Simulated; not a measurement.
# S4Ir2Nb2, r2SCAN: a self-consistent calculation at fixed positions

Program: an electronic-structure code (development build), plane waves with its own PAW datasets. The cell is a known structure type with other elements put in, then strained and with its atoms displaced. It was generated, and needn't be a real material.

## Input

Lengths are in Å, energies in eV and positions fractional. Keys for the starting density, mixing and convergence are left out.

```yaml
crystal:
  lattice:
    - [1.571682, 2.791047, -0.011679]
    - [-1.59431, 2.804112, -0.021459]
    - [0.045667, -0.089338, 15.119176]
  atoms:
    - { symbol: S, position: [0.974941, 0.024259, 0.161218] }
    - { symbol: S, position: [0.061324, 0.979856, 0.663364] }
    - { symbol: S, position: [0.966926, 0.054921, 0.356692] }
    - { symbol: S, position: [0.003207, 0.04489, 0.843027] }
    - { symbol: Ir, position: [0.967842, 0.030601, 0.485439] }
    - { symbol: Ir, position: [0.007919, 0.961706, 0.003781] }
    - { symbol: Nb, position: [0.369513, 0.351225, 0.252903] }
    - { symbol: Nb, position: [0.70089, 0.669878, 0.751797] }
kpoints:
  mp_grid: { grid: [7, 6, 2], shift: [0.5, 0.0, 0.0] }
magnetization:
  spin_polarized: false
scf:
  occupations: { method: fermi_dirac, width: 0.0277 }
  lower_state_search: "off"
hamiltonian:
  pseudopotentials: { kind: paw }
  xc: r2scan
basis:
  ecutwfc: 500
```

## Result

- Free energy: -36649.1973 eV per cell, -4581.1497 eV per atom (its zero depends on the PAW datasets)
- Energy extrapolated to zero smearing: -36649.1902 eV per cell
- Valence electrons: 84
- k-points at the start of the run: 44
- Spin: not polarised

Electrons near each atom are the smooth valence density's integral over a sphere (radii in Å: S 1.32, Ir 1.40, Nb 1.40). The spheres may overlap, only waves up to 11 Å⁻¹ are summed, and the values aren't ionic charges.

| Atom | Electrons |
|---|---|
| S 1 | 5.93 |
| S 2 | 5.90 |
| S 3 | 6.38 |
| S 4 | 5.89 |
| Ir 5 | 16.05 |
| Ir 6 | 15.59 |
| Nb 7 | 12.07 |
| Nb 8 | 12.29 |

Long-wave Fourier components of the smooth valence density, as its integral over the cell times exp(-iG·r), in electrons:

| h k l | d, Å | Re | Im |
|---|---|---|---|
| 0 0 1 | 15.118 | -0.35 | -1.57 |
| 0 0 2 | 7.559 | -0.32 | 3.34 |
| 0 0 3 | 5.039 | 0.38 | -6.08 |
| 0 0 4 | 3.780 | 30.1 | 3.82 |
| 0 0 5 | 3.024 | 1.68 | -5.64 |
| 1 1 0 | 2.797 | 21.7 | 1.86 |
| 0 1 0 | 2.765 | 19.8 | -0.57 |
| 1 1 -1 | 2.756 | -11.8 | 5.79 |
| 1 0 0 | 2.746 | 20.4 | 2.71 |
| 1 1 1 | 2.745 | 11.1 | -2.58 |
| 0 1 -1 | 2.725 | 10.8 | 3.96 |
| 0 1 1 | 2.715 | -11.1 | 3.56 |
| 1 0 -1 | 2.702 | 8.80 | -3.10 |
| 1 0 1 | 2.701 | -8.42 | -0.44 |

This state isn't known to be the ground state.
